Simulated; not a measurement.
# Lu2As2O8, r2SCAN: a self-consistent calculation at fixed positions

Program: an electronic-structure code (development build), plane waves with its own PAW datasets. The cell matches entry 9011135 of the Crystallography Open Database, at 1.027 times its volume per atom.

## Input

Lengths are in Å, energies in eV and positions fractional. Keys for the starting density, mixing and convergence are left out.

```yaml
crystal:
  lattice:
    - [-3.505231, 3.505231, 3.141038]
    - [3.505231, -3.505231, 3.141038]
    - [3.505231, 3.505231, -3.141038]
  atoms:
    - { symbol: Lu, position: [0.875, 0.125, 0.75] }
    - { symbol: Lu, position: [0.125, 0.875, 0.25] }
    - { symbol: As, position: [0.625, 0.375, 0.25] }
    - { symbol: As, position: [0.375, 0.625, 0.75] }
    - { symbol: O, position: [0.6322, 0.1989, 0.4333] }
    - { symbol: O, position: [0.1989, 0.2656, 0.5667] }
    - { symbol: O, position: [0.2656, 0.1989, 0.0667] }
    - { symbol: O, position: [0.1989, 0.6322, 0.9333] }
    - { symbol: O, position: [0.3678, 0.8011, 0.5667] }
    - { symbol: O, position: [0.8011, 0.3678, 0.0667] }
    - { symbol: O, position: [0.7344, 0.8011, 0.9333] }
    - { symbol: O, position: [0.8011, 0.7344, 0.4333] }
kpoints:
  mp_grid: { grid: [4, 4, 4], shift: [0.0, 0.0, 0.0] }
magnetization:
  spin_polarized: false
scf:
  occupations: { method: methfessel_paxton, width: 0.2938 }
  lower_state_search: "off"
hamiltonian:
  pseudopotentials: { kind: paw }
  xc: r2scan
total_charge: 2
basis:
  ecutwfc: 500
```

## Result

- Free energy: -43790.0019 eV per cell, -3649.1668 eV per atom (its zero depends on the PAW datasets)
- Energy extrapolated to zero smearing: -43789.9838 eV per cell
- Valence electrons: 126
- k-points at the start of the run: 13
- Spin: not polarised

Electrons near each atom are the smooth valence density's integral over a sphere (radii in Å: Lu 1.40, As 1.40, O 0.95). The spheres may overlap, only waves up to 11 Å⁻¹ are summed, and the values aren't ionic charges.

| Atom | Electrons |
|---|---|
| Lu 1 | 22.73 |
| Lu 2 | 22.73 |
| As 3 | 16.58 |
| As 4 | 16.58 |
| O 5 | 5.73 |
| O 6 | 5.73 |
| O 7 | 5.73 |
| O 8 | 5.73 |
| O 9 | 5.73 |
| O 10 | 5.73 |
| O 11 | 5.73 |
| O 12 | 5.73 |

Long-wave Fourier components of the smooth valence density, as its integral over the cell times exp(-iG·r), in electrons:

| h k l | d, Å | Re | Im |
|---|---|---|---|
| 0 1 0 | 4.678 | 10.7 | 0.00 |
| 0 1 -1 | 4.678 | -10.7 | 0.00 |
| 1 0 0 | 4.678 | 10.7 | 0.00 |
| 1 0 -1 | 4.678 | 10.7 | 0.00 |
| 1 -1 1 | 3.505 | -64.6 | 0.00 |
| 1 -1 -1 | 3.505 | 64.6 | 0.00 |
| 0 1 1 | 2.805 | -0.10 | 0.00 |
| 0 1 -2 | 2.805 | 0.10 | 0.00 |
| 1 0 1 | 2.805 | 0.10 | 0.00 |
| 1 0 -2 | 2.805 | 0.10 | 0.00 |
| 1 -2 0 | 2.805 | 0.10 | 0.00 |
| 1 -2 1 | 2.805 | 0.10 | 0.00 |
| 2 -1 0 | 2.805 | 0.10 | 0.00 |
| 2 -1 -1 | 2.805 | -0.10 | 0.00 |

This state isn't known to be the ground state.
